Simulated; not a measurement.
# Cr3Se4, PBE: a self-consistent calculation at fixed positions

Program: an electronic-structure code (development build), plane waves with its own PAW datasets. The cell is a slab in vacuum. It was generated, and needn't be a real material.

## Input

Lengths are in Å, energies in eV and positions fractional. Keys for the starting density, mixing and convergence are left out.

```yaml
crystal:
  lattice:
    - [6.578524, 0.0, 0.0]
    - [-0.966321, 3.394627, 0.0]
    - [0.0, 0.0, 21.86875472]
  atoms:
    - { symbol: Cr, position: [0.625198, 0.422416, 0.6113176] }
    - { symbol: Cr, position: [0.468614, 0.746772, 0.3886824] }
    - { symbol: Cr, position: [0.204214, 0.085071, 0.52118232] }
    - { symbol: Se, position: [0.851733, 0.01701, 0.59779987] }
    - { symbol: Se, position: [0.341478, 0.698062, 0.60563426] }
    - { symbol: Se, position: [0.124606, 0.560999, 0.45945142] }
    - { symbol: Se, position: [0.595403, 0.303353, 0.47352695] }
kpoints:
  mp_grid: { grid: [3, 5, 1], shift: [0.0, 0.5, 0.0] }
magnetization:
  spin_polarized: false
scf:
  occupations: { method: fermi_dirac, width: 0.0189 }
  lower_state_search: "off"
hamiltonian:
  pseudopotentials: { kind: paw }
  xc: pbe
efield:
  axis: 3
  dipole_correction: true
  amplitude: -0.074
basis:
  ecutwfc: 420
```

## Result

- Free energy: -32004.2543 eV per cell, -4572.0363 eV per atom (its zero depends on the PAW datasets)
- Energy extrapolated to zero smearing: -32004.2361 eV per cell
- Valence electrons: 106
- k-points at the start of the run: 8
- Spin: not polarised

Electrons near each atom are the smooth valence density's integral over a sphere (radii in Å: Cr 1.40, Se 1.40). The spheres may overlap, only waves up to 11 Å⁻¹ are summed, and the values aren't ionic charges.

| Atom | Electrons |
|---|---|
| Cr 1 | 13.47 |
| Cr 2 | 12.79 |
| Cr 3 | 13.43 |
| Se 4 | 15.14 |
| Se 5 | 15.06 |
| Se 6 | 15.18 |
| Se 7 | 14.83 |

Long-wave Fourier components of the smooth valence density, as its integral over the cell times exp(-iG·r), in electrons:

| h k l | d, Å | Re | Im |
|---|---|---|---|
| 0 0 1 | 21.869 | -91.4 | 14.2 |
| 0 0 2 | 10.934 | 54.7 | -20.5 |
| 0 0 3 | 7.290 | -12.7 | 15.4 |
| 1 0 0 | 6.327 | -18.4 | -8.20 |
| 1 0 1 | 6.078 | 7.49 | 11.0 |
| 1 0 -1 | 6.078 | 19.6 | 6.67 |
| 1 0 2 | 5.476 | 7.56 | -14.0 |
| 1 0 -2 | 5.476 | -10.7 | -6.80 |
| 0 0 4 | 5.467 | -17.2 | -0.84 |
| 1 0 3 | 4.778 | -18.6 | 15.6 |
| 1 0 -3 | 4.778 | -2.84 | 7.97 |
| 0 0 5 | 4.374 | 25.8 | -16.8 |
| 1 0 4 | 4.137 | 19.7 | -15.0 |
| 1 0 -4 | 4.137 | 14.1 | -9.01 |

This state isn't known to be the ground state.
